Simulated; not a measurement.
# HoRbFe2O5, a composed functional: a self-consistent calculation at fixed positions

Program: an electronic-structure code (development build), plane waves with its own PAW datasets. The cell is a known structure type with other elements put in, at an estimated volume. It was generated, and needn't be a real material.

## Input

Lengths are in Å, energies in eV and positions fractional. Keys for the starting density, mixing and convergence are left out.

```yaml
crystal:
  lattice:
    - [4.009362, 0.0, 0.0]
    - [0.0, 3.994824, 0.0]
    - [0.0, 0.0, 7.70909]
  atoms:
    - { symbol: Ho, position: [0.0, 0.0, 0.5] }
    - { symbol: Rb, position: [0.0, 0.0, 0.0] }
    - { symbol: Fe, position: [0.5, 0.5, 0.26421] }
    - { symbol: Fe, position: [0.5, 0.5, 0.73579] }
    - { symbol: O, position: [0.5, 0.5, 0.0] }
    - { symbol: O, position: [0.5, 0.0, 0.3143] }
    - { symbol: O, position: [0.5, 0.0, 0.6857] }
    - { symbol: O, position: [0.0, 0.5, 0.3129] }
    - { symbol: O, position: [0.0, 0.5, 0.6871] }
kpoints:
  mp_grid: { grid: [5, 5, 3], shift: [0.0, 0.0, 0.5] }
magnetization:
  spin_polarized: false
scf:
  occupations: { method: gaussian, width: 0.0218 }
  lower_state_search: standard
hamiltonian:
  pseudopotentials: { kind: paw }
  xc: { exchange: r2scan, correlation: pbe }
basis:
  ecutwfc: 500
```

## Result

- Free energy: -26418.4818 eV per cell, -2935.3869 eV per atom (its zero depends on the PAW datasets)
- Energy extrapolated to zero smearing: -26418.4795 eV per cell
- Valence electrons: 92
- k-points at the start of the run: 18
- Spin: not polarised

Electrons near each atom are the smooth valence density's integral over a sphere (radii in Å: Ho 1.40, Rb 1.40, Fe 1.40, O 0.95). The spheres may overlap, only waves up to 11 Å⁻¹ are summed, and the values aren't ionic charges.

| Atom | Electrons |
|---|---|
| Ho 1 | 18.72 |
| Rb 2 | 7.52 |
| Fe 3 | 15.66 |
| Fe 4 | 15.66 |
| O 5 | 5.55 |
| O 6 | 5.65 |
| O 7 | 5.65 |
| O 8 | 5.65 |
| O 9 | 5.65 |

Long-wave Fourier components of the smooth valence density, as its integral over the cell times exp(-iG·r), in electrons:

| h k l | d, Å | Re | Im |
|---|---|---|---|
| 0 0 1 | 7.709 | -17.2 | 0.00 |
| 1 0 0 | 4.009 | -9.31 | 0.00 |
| 0 1 0 | 3.995 | -9.33 | 0.00 |
| 0 0 2 | 3.854 | -13.1 | 0.00 |
| 1 0 1 | 3.557 | -12.6 | 0.00 |
| 1 0 -1 | 3.557 | -12.6 | 0.00 |
| 0 1 1 | 3.547 | -12.7 | 0.00 |
| 0 1 -1 | 3.547 | -12.7 | 0.00 |
| 1 1 0 | 2.830 | 25.4 | 0.00 |
| 1 -1 0 | 2.830 | 25.4 | 0.00 |
| 1 0 2 | 2.779 | 33.5 | 0.00 |
| 1 0 -2 | 2.779 | 33.5 | 0.00 |
| 0 1 2 | 2.774 | 33.6 | 0.00 |
| 0 1 -2 | 2.774 | 33.6 | 0.00 |

This state isn't known to be the ground state.
